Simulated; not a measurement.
# Sr4P4, PBE: a self-consistent calculation at fixed positions

Program: an electronic-structure code (development build), plane waves with its own PAW datasets. The cell is a known structure type with other elements put in, at an estimated volume. It was generated, and needn't be a real material.

## Input

Lengths are in Å, energies in eV and positions fractional. Keys for the starting density, mixing and convergence are left out.

```yaml
crystal:
  lattice:
    - [7.551074, 0.0, 0.0]
    - [0.0, 6.304037, 0.0]
    - [0.0, 0.0, 4.021553]
  atoms:
    - { symbol: Sr, position: [0.1136, 0.25, 0.2456] }
    - { symbol: Sr, position: [0.3864, 0.75, 0.7456] }
    - { symbol: Sr, position: [0.6136, 0.25, 0.2544] }
    - { symbol: Sr, position: [0.8864, 0.75, 0.7544] }
    - { symbol: P, position: [0.3592, 0.25, 0.5955] }
    - { symbol: P, position: [0.1408, 0.75, 0.0955] }
    - { symbol: P, position: [0.8592, 0.25, 0.9045] }
    - { symbol: P, position: [0.6408, 0.75, 0.4045] }
kpoints:
  mp_grid: { grid: [3, 3, 5], shift: [0.5, 0.0, 0.5] }
magnetization:
  spin_polarized: false
scf:
  occupations: { method: fermi_dirac }
  lower_state_search: "off"
hamiltonian:
  pseudopotentials: { kind: paw }
  xc: pbe
basis:
  ecutwfc: 420
```

## Result

- Free energy: -17195.6041 eV per cell, -2149.4505 eV per atom (its zero depends on the PAW datasets)
- Energy extrapolated to zero smearing: -17195.5014 eV per cell
- Valence electrons: 60
- k-points at the start of the run: 12
- Spin: not polarised

Electrons near each atom are the smooth valence density's integral over a sphere (radii in Å: Sr 1.40, P 1.39). The spheres may overlap, only waves up to 11 Å⁻¹ are summed, and the values aren't ionic charges.

| Atom | Electrons |
|---|---|
| Sr 1 | 8.48 |
| Sr 2 | 8.48 |
| Sr 3 | 8.48 |
| Sr 4 | 8.48 |
| P 5 | 4.71 |
| P 6 | 4.71 |
| P 7 | 4.71 |
| P 8 | 4.71 |

Long-wave Fourier components of the smooth valence density, as its integral over the cell times exp(-iG·r), in electrons:

| h k l | d, Å | Re | Im |
|---|---|---|---|
| 2 0 0 | 3.776 | 1.09 | 0.00 |
| 1 0 1 | 3.550 | 6.02 | 0.00 |
| 1 0 -1 | 3.550 | 6.02 | 0.00 |
| 0 1 1 | 3.390 | -16.2 | 0.00 |
| 0 1 -1 | 3.390 | 16.2 | 0.00 |
| 2 1 0 | 3.239 | -11.6 | 0.00 |
| 2 -1 0 | 3.239 | 11.6 | 0.00 |
| 0 2 0 | 3.152 | -27.9 | 0.00 |
| 1 1 1 | 3.093 | 4.83 | 0.00 |
| 1 1 -1 | 3.093 | 4.83 | 0.00 |
| 1 -1 1 | 3.093 | -4.83 | 0.00 |
| 1 -1 -1 | 3.093 | -4.83 | 0.00 |
| 2 0 1 | 2.753 | -19.5 | 0.00 |
| 2 0 -1 | 2.753 | 19.5 | 0.00 |

This state isn't known to be the ground state.
